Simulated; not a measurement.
# SmFe2B2, PBE: a self-consistent calculation at fixed positions

Program: an electronic-structure code (development build), plane waves with its own PAW datasets. The cell is a known structure type with other elements put in, then strained and with its atoms displaced. It was generated, and needn't be a real material.

## Input

Lengths are in Å, energies in eV and positions fractional. Keys for the starting density, mixing and convergence are left out.

```yaml
crystal:
  lattice:
    - [-0.045744, 3.526503, 0.023373]
    - [3.653468, -0.045744, -0.041344]
    - [1.85904, 1.709185, -4.629439]
  atoms:
    - { symbol: Sm, position: [0.990369, 0.025728, 0.01709] }
    - { symbol: Fe, position: [0.734087, 0.260697, 0.50371] }
    - { symbol: Fe, position: [0.24742, 0.747217, 0.500026] }
    - { symbol: B, position: [0.402708, 0.362286, 0.22184] }
    - { symbol: B, position: [0.635742, 0.634618, 0.747918] }
kpoints:
  mp_grid: { grid: [5, 5, 4], shift: [0.0, 0.5, 0.5] }
magnetization:
  spin_polarized: false
scf:
  occupations: { method: fermi_dirac }
  lower_state_search: "off"
hamiltonian:
  pseudopotentials: { kind: paw }
  xc: pbe
basis:
  ecutwfc: 420
```

## Result

- Free energy: -17514.2316 eV per cell, -3502.8463 eV per atom (its zero depends on the PAW datasets)
- Energy extrapolated to zero smearing: -17513.8794 eV per cell
- Valence electrons: 54
- k-points at the start of the run: 50
- Spin: not polarised

Electrons near each atom are the smooth valence density's integral over a sphere (radii in Å: Sm 1.40, Fe 1.40, B 1.15). The spheres may overlap, only waves up to 11 Å⁻¹ are summed, and the values aren't ionic charges.

| Atom | Electrons |
|---|---|
| Sm 1 | 13.92 |
| Fe 2 | 16.22 |
| Fe 3 | 16.25 |
| B 4 | 2.85 |
| B 5 | 2.90 |

Long-wave Fourier components of the smooth valence density, as its integral over the cell times exp(-iG·r), in electrons:

| h k l | d, Å | Re | Im |
|---|---|---|---|
| 0 0 1 | 4.619 | -15.2 | -0.93 |
| 0 1 1 | 3.423 | 8.06 | -2.97 |
| 0 1 0 | 3.370 | 6.36 | -1.58 |
| 1 0 0 | 3.308 | 6.11 | 0.82 |
| 1 0 1 | 3.280 | 7.86 | -0.34 |
| 1 -1 0 | 2.569 | -11.4 | -0.42 |
| 1 1 1 | 2.505 | -11.5 | -1.93 |
| 0 1 2 | 2.381 | 5.74 | -2.16 |
| 1 0 -1 | 2.334 | 8.31 | 0.91 |
| 0 1 -1 | 2.328 | 8.11 | -0.45 |
| 0 0 2 | 2.310 | 23.5 | -2.12 |
| 1 0 2 | 2.304 | 6.83 | -0.92 |
| 1 -1 -1 | 2.270 | 24.7 | 3.68 |
| 1 -1 1 | 2.221 | 24.1 | 2.01 |

This state isn't known to be the ground state.
